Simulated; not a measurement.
# S2Ge2Zr2, PBE: a self-consistent calculation at fixed positions

Program: an electronic-structure code (development build), plane waves with its own PAW datasets. The cell is a known structure type with other elements put in, at an estimated volume. It was generated, and needn't be a real material.

## Input

Lengths are in Å, energies in eV and positions fractional. Keys for the starting density, mixing and convergence are left out.

```yaml
crystal:
  lattice:
    - [3.688039, 0.0, 0.0]
    - [0.0, 3.688039, 0.0]
    - [0.0, 0.0, 8.111336]
  atoms:
    - { symbol: S, position: [0.0, 0.0, 0.0] }
    - { symbol: S, position: [0.5, 0.5, 0.0] }
    - { symbol: Ge, position: [0.0, 0.5, 0.635] }
    - { symbol: Ge, position: [0.5, 0.0, 0.365] }
    - { symbol: Zr, position: [0.0, 0.5, 0.284] }
    - { symbol: Zr, position: [0.5, 0.0, 0.716] }
kpoints:
  mp_grid: { grid: [5, 5, 3], shift: [0.5, 0.5, 0.5] }
magnetization:
  spin_polarized: false
scf:
  occupations: { method: cold, width: 0.0557 }
  lower_state_search: "off"
hamiltonian:
  pseudopotentials: { kind: paw }
  xc: pbe
basis:
  ecutwfc: 420
```

## Result

- Free energy: -18763.7679 eV per cell, -3127.2947 eV per atom (its zero depends on the PAW datasets)
- Energy extrapolated to zero smearing: -18763.7671 eV per cell
- Valence electrons: 64
- k-points at the start of the run: 12
- Spin: not polarised

Electrons near each atom are the smooth valence density's integral over a sphere (radii in Å: S 1.32, Ge 1.40, Zr 1.40). The spheres may overlap, only waves up to 11 Å⁻¹ are summed, and the values aren't ionic charges.

| Atom | Electrons |
|---|---|
| S 1 | 5.22 |
| S 2 | 5.22 |
| Ge 3 | 13.13 |
| Ge 4 | 13.13 |
| Zr 5 | 10.05 |
| Zr 6 | 10.05 |

Long-wave Fourier components of the smooth valence density, as its integral over the cell times exp(-iG·r), in electrons:

| h k l | d, Å | Re | Im |
|---|---|---|---|
| 0 0 1 | 8.111 | -11.4 | 0.00 |
| 0 0 2 | 4.056 | -9.65 | 0.00 |
| 0 1 1 | 3.357 | 0.00 | -2.54 |
| 0 1 -1 | 3.357 | 0.00 | 2.54 |
| 1 0 1 | 3.357 | 0.00 | 2.54 |
| 1 0 -1 | 3.357 | 0.00 | -2.54 |
| 0 1 2 | 2.729 | 0.00 | 13.8 |
| 0 1 -2 | 2.729 | 0.00 | -13.8 |
| 1 0 2 | 2.729 | 0.00 | -13.8 |
| 1 0 -2 | 2.729 | 0.00 | 13.8 |
| 0 0 3 | 2.704 | 25.7 | 0.00 |
| 1 1 0 | 2.608 | -23.4 | 0.00 |
| 1 -1 0 | 2.608 | -23.4 | 0.00 |
| 1 1 1 | 2.483 | 16.6 | 0.00 |

This state isn't known to be the ground state.
